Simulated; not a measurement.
# As4Er2Ir8, r2SCAN: a self-consistent calculation at fixed positions

Program: an electronic-structure code (development build), plane waves with its own PAW datasets. The cell is a known structure type with other elements put in, then strained and with its atoms displaced. It was generated, and needn't be a real material.

## Input

Lengths are in Å, energies in eV and positions fractional. Keys for the starting density, mixing and convergence are left out.

```yaml
crystal:
  lattice:
    - [7.246314, 0.012061, 0.106228]
    - [0.012061, 7.430405, 0.051698]
    - [0.05531, 0.026918, 3.754056]
  atoms:
    - { symbol: As, position: [0.209821, 0.785305, 0.983724] }
    - { symbol: As, position: [0.702469, 0.73813, 0.514413] }
    - { symbol: As, position: [0.796349, 0.227258, 0.984326] }
    - { symbol: As, position: [0.302473, 0.265713, 0.511403] }
    - { symbol: Er, position: [0.016041, 0.995597, 0.514112] }
    - { symbol: Er, position: [0.516588, 0.508058, 0.025644] }
    - { symbol: Ir, position: [0.329958, 0.086546, 0.009918] }
    - { symbol: Ir, position: [0.380732, 0.864112, 0.507768] }
    - { symbol: Ir, position: [0.6497, 0.915346, 0.00956] }
    - { symbol: Ir, position: [0.593193, 0.139658, 0.507992] }
    - { symbol: Ir, position: [0.815259, 0.403184, 0.51568] }
    - { symbol: Ir, position: [0.924455, 0.641399, 0.023326] }
    - { symbol: Ir, position: [0.163582, 0.615973, 0.547402] }
    - { symbol: Ir, position: [0.090002, 0.339991, 0.058976] }
kpoints:
  mp_grid: { grid: [3, 3, 5], shift: [0.0, 0.5, 0.5] }
magnetization:
  spin_polarized: false
scf:
  occupations: { method: gaussian, width: 0.0968 }
  lower_state_search: "off"
hamiltonian:
  pseudopotentials: { kind: paw }
  xc: r2scan
basis:
  ecutwfc: 500
```

## Result

- Free energy: -139240.0750 eV per cell, -9945.7196 eV per atom (its zero depends on the PAW datasets)
- Energy extrapolated to zero smearing: -139239.9782 eV per cell
- Valence electrons: 240
- k-points at the start of the run: 23
- Spin: not polarised

Electrons near each atom are the smooth valence density's integral over a sphere (radii in Å: As 1.40, Er 1.40, Ir 1.40). The spheres may overlap, only waves up to 11 Å⁻¹ are summed, and the values aren't ionic charges.

| Atom | Electrons |
|---|---|
| As 1 | 15.84 |
| As 2 | 14.95 |
| As 3 | 15.33 |
| As 4 | 15.18 |
| Er 5 | 20.24 |
| Er 6 | 20.16 |
| Ir 7 | 16.85 |
| Ir 8 | 16.93 |
| Ir 9 | 16.63 |
| Ir 10 | 16.72 |
| Ir 11 | 16.64 |
| Ir 12 | 16.55 |
| Ir 13 | 16.76 |
| Ir 14 | 16.52 |

Long-wave Fourier components of the smooth valence density, as its integral over the cell times exp(-iG·r), in electrons:

| h k l | d, Å | Re | Im |
|---|---|---|---|
| 0 1 0 | 7.430 | 6.96 | 1.43 |
| 1 0 0 | 7.244 | -0.87 | -3.26 |
| 1 1 0 | 5.194 | -7.34 | -6.99 |
| 1 -1 0 | 5.179 | -17.4 | -9.56 |
| 0 0 1 | 3.753 | -0.63 | 1.30 |
| 0 2 0 | 3.715 | -5.23 | -0.13 |
| 2 0 0 | 3.622 | -11.6 | -8.68 |
| 1 0 1 | 3.373 | -3.64 | 3.18 |
| 0 1 1 | 3.369 | -19.9 | 2.79 |
| 0 1 -1 | 3.331 | -12.1 | -4.21 |
| 1 2 0 | 3.310 | -5.91 | 2.90 |
| 1 -2 0 | 3.302 | -4.93 | 3.17 |
| 1 0 -1 | 3.293 | -4.91 | 1.03 |
| 2 1 0 | 3.260 | 10.3 | 0.60 |

This state isn't known to be the ground state.
